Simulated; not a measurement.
# Ga2Rb2S4, a composed functional: a self-consistent calculation at fixed positions

Program: an electronic-structure code (development build), plane waves with its own PAW datasets. The cell is a known structure type with other elements put in, then strained and with its atoms displaced. It was generated, and needn't be a real material.

## Input

Lengths are in Å, energies in eV and positions fractional. Keys for the starting density, mixing and convergence are left out.

```yaml
crystal:
  lattice:
    - [3.680219, 5.867036, -0.094952]
    - [3.625973, -5.834054, 0.096465]
    - [2.268327, 0.09541, -5.495448]
  atoms:
    - { symbol: Ga, position: [0.998359, 0.992549, 0.74911] }
    - { symbol: Ga, position: [0.993042, 0.992465, 0.234275] }
    - { symbol: Rb, position: [0.359186, 0.663176, 0.755334] }
    - { symbol: Rb, position: [0.655109, 0.371135, 0.243428] }
    - { symbol: S, position: [0.275901, 0.095187, 0.91391] }
    - { symbol: S, position: [0.91954, 0.727959, 0.578126] }
    - { symbol: S, position: [0.717812, 0.907472, 0.076894] }
    - { symbol: S, position: [0.07358, 0.28359, 0.390364] }
kpoints:
  mp_grid: { grid: [3, 3, 4], shift: [0.5, 0.5, 0.5] }
magnetization:
  spin_polarized: false
scf:
  occupations: { method: fermi_dirac }
  lower_state_search: "off"
hamiltonian:
  pseudopotentials: { kind: paw }
  xc: { exchange: r2scan, correlation: pbe }
basis:
  ecutwfc: 500
```

## Result

- Free energy: -17767.8180 eV per cell, -2220.9772 eV per atom (its zero depends on the PAW datasets)
- Energy extrapolated to zero smearing: -17767.8180 eV per cell
- Valence electrons: 68
- k-points at the start of the run: 18
- Spin: not polarised

Electrons near each atom are the smooth valence density's integral over a sphere (radii in Å: Ga 1.40, Rb 1.40, S 1.32). The spheres may overlap, only waves up to 11 Å⁻¹ are summed, and the values aren't ionic charges.

| Atom | Electrons |
|---|---|
| Ga 1 | 12.51 |
| Ga 2 | 12.63 |
| Rb 3 | 7.46 |
| Rb 4 | 7.46 |
| S 5 | 5.54 |
| S 6 | 5.52 |
| S 7 | 5.53 |
| S 8 | 5.40 |

Long-wave Fourier components of the smooth valence density, as the integral over the cell of the density times exp(-iG·r), in electrons:

| h k l | d, Å | Re | Im |
|---|---|---|---|
| 0 1 0 | 5.858 | 21.0 | 1.94 |
| 1 -1 0 | 5.848 | 26.1 | -0.35 |
| 1 0 0 | 5.840 | 21.6 | 1.13 |
| 0 0 1 | 5.494 | 1.97 | -0.52 |
| 1 0 1 | 4.944 | 5.08 | -1.28 |
| 0 1 1 | 4.839 | -3.79 | 1.17 |
| 1 -1 1 | 4.069 | -1.04 | -0.01 |
| 1 -1 -1 | 3.942 | 4.18 | 0.83 |
| 1 1 1 | 3.542 | 0.20 | 0.06 |
| 0 1 -1 | 3.496 | 16.3 | -1.61 |
| 1 0 -1 | 3.450 | -14.9 | 0.66 |
| 1 -2 0 | 3.382 | 26.8 | -0.21 |
| 1 1 0 | 3.377 | 20.3 | -0.06 |
| 2 -1 0 | 3.371 | 26.2 | 0.36 |

This state isn't known to be the ground state.
